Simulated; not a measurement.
# Ba2Ti2O6, PBE: a self-consistent calculation at fixed positions

Program: an electronic-structure code (development build), plane waves with its own PAW datasets. The cell matches entry 9014645 of the Crystallography Open Database, at 0.989 times its volume per atom.

## Input

Lengths are in Å, energies in eV and positions fractional. Keys for the starting density, mixing and convergence are left out.

```yaml
crystal:
  lattice:
    - [-3.97123636, -2.82674707, 2.83496754]
    - [0.0, 0.0, 5.66993509]
    - [-3.97123636, 2.82674707, 2.83496754]
  atoms:
    - { symbol: Ba, position: [0.0, 0.0, 0.0] }
    - { symbol: Ba, position: [0.5, 0.5, 0.5] }
    - { symbol: Ti, position: [0.25, 0.2624, 0.25] }
    - { symbol: Ti, position: [0.75, 0.7624, 0.75] }
    - { symbol: O, position: [0.0, 0.4874, 0.0] }
    - { symbol: O, position: [0.5, 0.9874, 0.5] }
    - { symbol: O, position: [0.4933, 0.49854, 0.0067] }
    - { symbol: O, position: [0.9933, 0.99854, 0.5067] }
    - { symbol: O, position: [0.0067, 0.49854, 0.4933] }
    - { symbol: O, position: [0.5067, 0.99854, 0.9933] }
kpoints:
  mp_grid: { grid: [4, 4, 4], shift: [0.0, 0.0, 0.0] }
magnetization:
  spin_polarized: false
scf:
  occupations: { method: fermi_dirac, width: 0.0408 }
hamiltonian:
  pseudopotentials: { kind: paw }
  xc: pbe
basis:
  ecutwfc: 420
```

## Result

- Free energy: -20319.1069 eV per cell, -2031.9107 eV per atom (its zero depends on the PAW datasets)
- Energy extrapolated to zero smearing: -20319.1069 eV per cell
- Valence electrons: 80
- k-points at the start of the run: 18
- Spin: not polarised

Electrons near each atom are the smooth valence density's integral over a sphere (radii in Å: Ba 1.40, Ti 1.40, O 0.95). The spheres may overlap, only waves up to 11 Å⁻¹ are summed, and the values aren't ionic charges.

| Atom | Electrons |
|---|---|
| Ba 1 | 7.46 |
| Ba 2 | 7.46 |
| Ti 3 | 11.79 |
| Ti 4 | 11.79 |
| O 5 | 5.71 |
| O 6 | 5.71 |
| O 7 | 5.71 |
| O 8 | 5.71 |
| O 9 | 5.71 |
| O 10 | 5.71 |

Long-wave Fourier components of the smooth valence density, as its integral over the cell times exp(-iG·r), in electrons:

| h k l | d, Å | Re | Im |
|---|---|---|---|
| 1 1 0 | 4.003 | -17.0 | 1.43 |
| 0 1 1 | 4.003 | -17.0 | 1.43 |
| 1 0 1 | 3.971 | -17.0 | 0.00 |
| 1 2 1 | 2.835 | 10.9 | -1.14 |
| 1 0 -1 | 2.827 | 11.1 | 0.00 |
| 0 1 -1 | 2.819 | 11.0 | -2.51 |
| 1 -1 0 | 2.819 | 11.0 | 2.51 |
| 2 1 1 | 2.819 | 11.0 | -2.51 |
| 1 1 2 | 2.819 | 11.0 | -2.51 |
| 0 2 0 | 2.307 | 14.1 | 3.22 |
| 2 2 2 | 2.307 | 14.1 | 3.22 |
| 2 0 0 | 2.303 | 13.9 | 0.00 |
| 0 0 2 | 2.303 | 13.9 | 0.00 |
| 2 2 0 | 2.002 | 29.4 | -0.26 |

This state isn't known to be the ground state.
